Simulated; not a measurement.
# Ag3, PBE: a self-consistent calculation at fixed positions

Program: an electronic-structure code (development build), plane waves with its own PAW datasets. The cell is a crystal's, with a point defect. It was generated, and needn't be a real material.

## Input

Lengths are in Å, energies in eV and positions fractional. Keys for the starting density, mixing and convergence are left out.

```yaml
crystal:
  lattice:
    - [-2.116477, 2.11009, 4.173302]
    - [2.074825, -2.110622, 4.152742]
    - [2.095278, 2.109983, -0.010546]
  atoms:
    - { symbol: Ag, position: [0.017299, 0.458076, 0.405703] }
    - { symbol: Ag, position: [0.458074, 0.996146, 0.451836] }
    - { symbol: Ag, position: [0.515137, 0.498361, 0.090739] }
kpoints:
  mp_grid: { grid: [4, 4, 6], shift: [0.0, 0.0, 0.5] }
magnetization:
  spin_polarized: false
scf:
  occupations: { method: fermi_dirac }
  lower_state_search: "off"
hamiltonian:
  pseudopotentials: { kind: paw }
  xc: pbe
basis:
  ecutwfc: 420
```

## Result

- Free energy: -22770.6233 eV per cell, -7590.2078 eV per atom (its zero depends on the PAW datasets)
- Energy extrapolated to zero smearing: -22770.6053 eV per cell
- Valence electrons: 57
- k-points at the start of the run: 48
- Spin: not polarised

Electrons near each atom are the smooth valence density's integral over a sphere (radii in Å: Ag 1.40). The spheres may overlap, only waves up to 11 Å⁻¹ are summed, and the values aren't ionic charges.

| Atom | Electrons |
|---|---|
| Ag 1 | 17.98 |
| Ag 2 | 17.97 |
| Ag 3 | 18.03 |

Long-wave Fourier components of the smooth valence density, as its integral over the cell times exp(-iG·r), in electrons:

| h k l | d, Å | Re | Im |
|---|---|---|---|
| 1 0 0 | 4.856 | -15.5 | -4.40 |
| 0 1 0 | 4.824 | -15.5 | -3.95 |
| 1 1 0 | 4.163 | -14.4 | -7.94 |
| 1 -1 0 | 2.974 | -11.3 | 0.28 |
| 0 0 1 | 2.974 | -11.8 | -17.5 |
| 0 1 -1 | 2.542 | -9.32 | -6.55 |
| 1 0 1 | 2.538 | -9.06 | 7.59 |
| 1 0 -1 | 2.534 | -7.12 | 1.63 |
| 2 1 0 | 2.522 | -12.3 | 7.21 |
| 0 1 1 | 2.520 | -12.4 | 10.6 |
| 1 2 0 | 2.508 | -11.2 | 1.93 |
| 2 0 0 | 2.428 | 29.7 | 1.04 |
| 1 1 -1 | 2.428 | 29.3 | 0.28 |
| 0 2 0 | 2.412 | 29.9 | 5.98 |

This state isn't known to be the ground state.
